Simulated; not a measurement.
# As3, PBE: a self-consistent calculation at fixed positions

Program: an electronic-structure code (development build), plane waves with its own PAW datasets. The cell is a crystal's, with a point defect. It was generated, and needn't be a real material.

## Input

Lengths are in Å, energies in eV and positions fractional. Keys for the starting density, mixing and convergence are left out.

```yaml
crystal:
  lattice:
    - [-2.735185, 5.46356, 2.729499]
    - [2.732129, -0.001327, 2.729095]
    - [2.732675, 2.731461, -0.001873]
  atoms:
    - { symbol: As, position: [0.01652, 0.032801, 0.953722] }
    - { symbol: As, position: [0.253115, 0.794499, 0.499457] }
    - { symbol: As, position: [0.759884, 0.30104, 0.50616] }
kpoints:
  mp_grid: { grid: [3, 6, 6], shift: [0.0, 0.0, 0.5] }
magnetization:
  spin_polarized: false
scf:
  occupations: { method: fermi_dirac }
  lower_state_search: "off"
hamiltonian:
  pseudopotentials: { kind: paw }
  xc: pbe
basis:
  ecutwfc: 420
```

## Result

- Free energy: -14566.7633 eV per cell, -4855.5878 eV per atom (its zero depends on the PAW datasets)
- Energy extrapolated to zero smearing: -14566.7165 eV per cell
- Valence electrons: 45
- k-points at the start of the run: 54
- Spin: not polarised

Electrons near each atom are the smooth valence density's integral over a sphere (radii in Å: As 1.40). The spheres may overlap, only waves up to 11 Å⁻¹ are summed, and the values aren't ionic charges.

| Atom | Electrons |
|---|---|
| As 1 | 13.94 |
| As 2 | 13.74 |
| As 3 | 13.68 |

Long-wave Fourier components of the smooth valence density, as its integral over the cell times exp(-iG·r), in electrons:

| h k l | d, Å | Re | Im |
|---|---|---|---|
| 1 0 0 | 6.310 | 13.9 | -1.41 |
| 1 0 1 | 3.295 | 9.50 | 2.02 |
| 0 1 1 | 3.295 | 11.4 | 0.59 |
| 0 1 0 | 3.293 | 9.94 | -2.03 |
| 0 0 1 | 3.155 | -10.7 | 3.33 |
| 2 0 0 | 3.155 | -10.4 | -0.45 |
| 1 -1 0 | 3.155 | -9.63 | -4.23 |
| 1 1 1 | 3.152 | -8.92 | 7.01 |
| 1 -1 -1 | 2.733 | 27.2 | 3.31 |
| 2 0 1 | 2.732 | 27.9 | -1.06 |
| 1 1 0 | 2.730 | 26.5 | -9.10 |
| 2 -1 0 | 2.508 | 8.35 | -0.10 |
| 1 0 -1 | 2.508 | 8.05 | -3.36 |
| 2 1 1 | 2.505 | 7.29 | -0.47 |

This state isn't known to be the ground state.
